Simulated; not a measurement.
# Sr4Sn2Se8, r2SCAN: a self-consistent calculation at fixed positions

Program: an electronic-structure code (development build), plane waves with its own PAW datasets. The cell is a known structure type with other elements put in, at an estimated volume. It was generated, and needn't be a real material.

## Input

Lengths are in Å, energies in eV and positions fractional. Keys for the starting density, mixing and convergence are left out.

```yaml
crystal:
  lattice:
    - [-10.247273, 0.0, 0.0]
    - [0.0, -5.295161, 3.719708]
    - [0.0, 5.295161, 3.719708]
  atoms:
    - { symbol: Sr, position: [0.0, 0.20747, 0.20747] }
    - { symbol: Sr, position: [0.5, 0.20747, 0.20747] }
    - { symbol: Sr, position: [0.75, 0.47938, 0.85786] }
    - { symbol: Sr, position: [0.25, 0.85786, 0.47938] }
    - { symbol: Sn, position: [0.75, 0.90394, 0.45694] }
    - { symbol: Sn, position: [0.25, 0.45694, 0.90394] }
    - { symbol: Se, position: [0.9438, 0.09856, 0.64564] }
    - { symbol: Se, position: [0.0562, 0.64564, 0.09856] }
    - { symbol: Se, position: [0.5562, 0.09856, 0.64564] }
    - { symbol: Se, position: [0.4438, 0.64564, 0.09856] }
    - { symbol: Se, position: [0.75, 0.5092, 0.3848] }
    - { symbol: Se, position: [0.25, 0.3848, 0.5092] }
    - { symbol: Se, position: [0.75, 0.9522, 0.0936] }
    - { symbol: Se, position: [0.25, 0.0936, 0.9522] }
kpoints:
  mp_grid: { grid: [2, 3, 3], shift: [0.0, 0.5, 0.5] }
magnetization:
  spin_polarized: false
scf:
  occupations: { method: fermi_dirac }
  lower_state_search: "off"
hamiltonian:
  pseudopotentials: { kind: paw }
  xc: r2scan
basis:
  ecutwfc: 500
```

## Result

- Free energy: -70143.7603 eV per cell, -5010.2686 eV per atom (its zero depends on the PAW datasets)
- Energy extrapolated to zero smearing: -70143.7603 eV per cell
- Valence electrons: 196
- k-points at the start of the run: 8
- Spin: not polarised

Electrons near each atom are the smooth valence density's integral over a sphere (radii in Å: Sr 1.40, Sn 1.40, Se 1.40). The spheres may overlap, only waves up to 11 Å⁻¹ are summed, and the values aren't ionic charges.

| Atom | Electrons |
|---|---|
| Sr 1 | 8.02 |
| Sr 2 | 8.02 |
| Sr 3 | 8.00 |
| Sr 4 | 8.00 |
| Sn 5 | 12.49 |
| Sn 6 | 12.49 |
| Se 7 | 15.14 |
| Se 8 | 15.14 |
| Se 9 | 15.14 |
| Se 10 | 15.14 |
| Se 11 | 15.17 |
| Se 12 | 15.17 |
| Se 13 | 15.23 |
| Se 14 | 15.23 |

Long-wave Fourier components of the smooth valence density, as its integral over the cell times exp(-iG·r), in electrons:

| h k l | d, Å | Re | Im |
|---|---|---|---|
| 0 0 1 | 6.088 | 6.15 | -12.8 |
| 0 1 0 | 6.088 | 6.15 | -12.8 |
| 0 1 -1 | 5.295 | -33.3 | 0.00 |
| 1 0 1 | 5.234 | 11.5 | -20.4 |
| 1 0 -1 | 5.234 | -11.5 | -20.4 |
| 1 1 0 | 5.234 | -11.5 | 20.4 |
| 1 -1 0 | 5.234 | 11.5 | 20.4 |
| 2 0 0 | 5.124 | -35.4 | 0.00 |
| 1 1 -1 | 4.704 | 1.00 | 0.00 |
| 1 -1 1 | 4.704 | -1.00 | 0.00 |
| 2 0 1 | 3.920 | 10.1 | -3.30 |
| 2 0 -1 | 3.920 | 10.1 | 3.30 |
| 2 1 0 | 3.920 | 10.1 | -3.30 |
| 2 -1 0 | 3.920 | 10.1 | 3.30 |

This state isn't known to be the ground state.
